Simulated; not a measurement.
# S2, a composed functional: a self-consistent calculation at fixed positions

Program: an electronic-structure code (development build), plane waves with its own PAW datasets. The system is an isolated atom, molecule or cluster in a periodic box.

## Input

Lengths are in Å, energies in eV and positions fractional. Keys for the starting density, mixing and convergence are left out.

```yaml
crystal:
  lattice:
    - [12.535833, 0.0, 0.0]
    - [0.0, 10.837214, 0.0]
    - [0.0, 0.0, 11.491071]
  atoms:
    - { symbol: S, position: [0.945658, 0.354823, 0.437439] }
    - { symbol: S, position: [0.856101, 0.370912, 0.23631] }
kpoints:
  mp_grid: { grid: [1, 1, 1], shift: [0.0, 0.0, 0.0] }
magnetization:
  spin_polarized: false
scf:
  occupations: { method: fermi_dirac }
  lower_state_search: "off"
hamiltonian:
  pseudopotentials: { kind: paw }
  xc:
    exchange: { pbe: { weight: 1.0, kappa: 1.044, mu: 0.1085 } }
    correlation: { pbe: { weight: 1.0, beta: 0.0401 } }
basis:
  ecutwfc: 420
```

## Result

- Free energy: -1761.7024 eV per cell, -880.8512 eV per atom (its zero depends on the PAW datasets)
- Energy extrapolated to zero smearing: -1761.5637 eV per cell
- Valence electrons: 12
- k-points at the start of the run: 1
- Spin: not polarised

Electrons near each atom are the smooth valence density's integral over a sphere (radii in Å: S 1.32). The spheres may overlap, only waves up to 11 Å⁻¹ are summed, and the values aren't ionic charges.

| Atom | Electrons |
|---|---|
| S 1 | 4.74 |
| S 2 | 4.74 |

Long-wave Fourier components of the smooth valence density, as its integral over the cell times exp(-iG·r), in electrons:

| h k l | d, Å | Re | Im |
|---|---|---|---|
| 1 0 0 | 12.536 | 8.88 | 6.38 |
| 0 0 1 | 11.491 | -4.76 | -7.84 |
| 0 1 0 | 10.837 | -7.26 | -8.46 |
| 1 0 1 | 8.471 | 0.51 | -6.64 |
| 1 0 -1 | 8.471 | -9.24 | 3.93 |
| 1 1 0 | 8.198 | -0.89 | -10.3 |
| 1 -1 0 | 8.198 | -9.73 | 2.37 |
| 0 1 1 | 7.884 | -2.74 | 8.38 |
| 0 1 -1 | 7.884 | 8.10 | -1.34 |
| 1 1 1 | 6.674 | -5.31 | 3.89 |
| 1 1 -1 | 6.674 | 8.22 | 4.07 |
| 1 -1 1 | 6.674 | 4.10 | 4.11 |
| 1 -1 -1 | 6.674 | 2.87 | -9.06 |
| 2 0 0 | 6.268 | 2.63 | 7.81 |

This state isn't known to be the ground state.
